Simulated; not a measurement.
# NiF6PtP, PBE: a self-consistent calculation at fixed positions

Program: an electronic-structure code (development build), plane waves with its own PAW datasets. The cell is a crystal's, with a point defect. It was generated, and needn't be a real material.

## Input

Lengths are in Å, energies in eV and positions fractional. Keys for the starting density, mixing and convergence are left out.

```yaml
crystal:
  lattice:
    - [5.432274, -0.101156, 0.225402]
    - [-2.80374, 4.712438, -0.031828]
    - [-2.536853, 1.690907, 4.548472]
  atoms:
    - { symbol: Ni, position: [0.467241, 0.511583, 0.468919] }
    - { symbol: F, position: [0.233577, 0.116112, 0.758762] }
    - { symbol: F, position: [0.904325, 0.431376, 0.707328] }
    - { symbol: F, position: [0.653879, 0.82196, 0.718159] }
    - { symbol: F, position: [0.726426, 0.942861, 0.194738] }
    - { symbol: F, position: [0.126568, 0.598438, 0.246629] }
    - { symbol: F, position: [0.376614, 0.252951, 0.214884] }
    - { symbol: Pt, position: [0.006317, 0.010262, 0.99237] }
    - { symbol: P, position: [0.268438, 0.646263, 0.893658] }
kpoints:
  mp_grid: { grid: [4, 4, 4], shift: [0.0, 0.0, 0.5] }
magnetization:
  spin_polarized: false
scf:
  occupations: { method: fermi_dirac }
  lower_state_search: "off"
hamiltonian:
  pseudopotentials: { kind: paw }
  xc: pbe
basis:
  ecutwfc: 420
```

## Result

- Free energy: -23959.3755 eV per cell, -2662.1528 eV per atom (its zero depends on the PAW datasets)
- Energy extrapolated to zero smearing: -23959.2778 eV per cell
- Valence electrons: 83
- k-points at the start of the run: 32
- Spin: not polarised

Electrons near each atom are the smooth valence density's integral over a sphere (radii in Å: Ni 1.38, F 0.96, Pt 1.40, P 1.39). The spheres may overlap, only waves up to 11 Å⁻¹ are summed, and the values aren't ionic charges.

| Atom | Electrons |
|---|---|
| Ni 1 | 17.46 |
| F 2 | 6.79 |
| F 3 | 6.69 |
| F 4 | 6.68 |
| F 5 | 6.68 |
| F 6 | 6.67 |
| F 7 | 6.69 |
| Pt 8 | 17.42 |
| P 9 | 4.24 |

Long-wave Fourier components of the smooth valence density, as its integral over the cell times exp(-iG·r), in electrons:

| h k l | d, Å | Re | Im |
|---|---|---|---|
| 0 0 1 | 4.619 | 2.15 | -0.58 |
| 1 0 0 | 4.494 | -0.37 | -6.70 |
| 1 -1 -1 | 4.428 | -1.85 | -1.05 |
| 0 1 0 | 4.364 | -0.90 | 0.84 |
| 1 -1 0 | 4.035 | 27.0 | 9.25 |
| 0 1 1 | 3.936 | 29.3 | 2.60 |
| 1 0 -1 | 3.678 | 28.7 | -6.47 |
| 1 0 1 | 2.901 | 17.5 | 5.54 |
| 1 -2 -1 | 2.741 | 11.9 | 0.39 |
| 0 1 -1 | 2.730 | 24.1 | -5.66 |
| 1 -1 -2 | 2.728 | 19.1 | -2.54 |
| 2 -1 -1 | 2.707 | 9.86 | 2.96 |
| 1 1 0 | 2.648 | 5.98 | 5.11 |
| 1 -1 1 | 2.457 | 0.71 | -3.05 |

This state isn't known to be the ground state.
